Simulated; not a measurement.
# Ba2Si2Zn2, r2SCAN: a self-consistent calculation at fixed positions

Program: an electronic-structure code (development build), plane waves with its own PAW datasets. The cell is strained, with displaced atoms. It was generated, and needn't be a real material.

## Input

Lengths are in Å, energies in eV and positions fractional. Keys for the starting density, mixing and convergence are left out.

```yaml
crystal:
  lattice:
    - [2.084641, 3.656094, 0.04528]
    - [-2.16204, 3.70078, 0.144274]
    - [-0.218499, 0.241555, 9.251663]
  atoms:
    - { symbol: Ba, position: [0.987326, 0.99546, 0.011198] }
    - { symbol: Ba, position: [0.046953, 0.9749, 0.487787] }
    - { symbol: Si, position: [0.41832, 0.297582, 0.258489] }
    - { symbol: Si, position: [0.672305, 0.692917, 0.746629] }
    - { symbol: Zn, position: [0.376936, 0.323516, 0.743952] }
    - { symbol: Zn, position: [0.624236, 0.679756, 0.265147] }
kpoints:
  mp_grid: { grid: [5, 5, 2], shift: [0.5, 0.5, 0.5] }
magnetization:
  spin_polarized: false
scf:
  occupations: { method: methfessel_paxton, width: 0.0409 }
  lower_state_search: "off"
hamiltonian:
  pseudopotentials: { kind: paw }
  xc: r2scan
basis:
  ecutwfc: 500
```

## Result

- Free energy: -19859.9135 eV per cell, -3309.9856 eV per atom (its zero depends on the PAW datasets)
- Energy extrapolated to zero smearing: -19859.9136 eV per cell
- Valence electrons: 52
- k-points at the start of the run: 25
- Spin: not polarised

Electrons near each atom are the smooth valence density's integral over a sphere (radii in Å: Ba 1.40, Si 1.40, Zn 1.40). The spheres may overlap, only waves up to 11 Å⁻¹ are summed, and the values aren't ionic charges.

| Atom | Electrons |
|---|---|
| Ba 1 | 7.42 |
| Ba 2 | 7.46 |
| Si 3 | 3.52 |
| Si 4 | 3.35 |
| Zn 5 | 11.46 |
| Zn 6 | 11.60 |

Long-wave Fourier components of the smooth valence density, as the integral over the cell of the density times exp(-iG·r), in electrons:

| h k l | d, Å | Re | Im |
|---|---|---|---|
| 0 0 1 | 9.235 | -1.81 | -1.21 |
| 0 0 2 | 4.617 | -13.1 | 1.41 |
| 0 1 0 | 3.705 | 0.09 | 0.92 |
| 1 1 0 | 3.674 | 1.83 | 0.40 |
| 1 0 0 | 3.644 | -6.59 | -0.23 |
| 0 1 1 | 3.520 | 13.8 | -1.89 |
| 1 1 1 | 3.475 | -13.9 | 0.35 |
| 1 0 -1 | 3.406 | -9.26 | 1.25 |
| 1 0 1 | 3.373 | 11.5 | 1.12 |
| 0 1 -1 | 3.363 | -12.6 | -0.11 |
| 1 1 -1 | 3.356 | 14.7 | 2.48 |
| 0 0 3 | 3.078 | 3.64 | -1.84 |
| 0 1 2 | 2.988 | 12.8 | 0.33 |
| 1 1 2 | 2.950 | 14.8 | -0.88 |

This state isn't known to be the ground state.
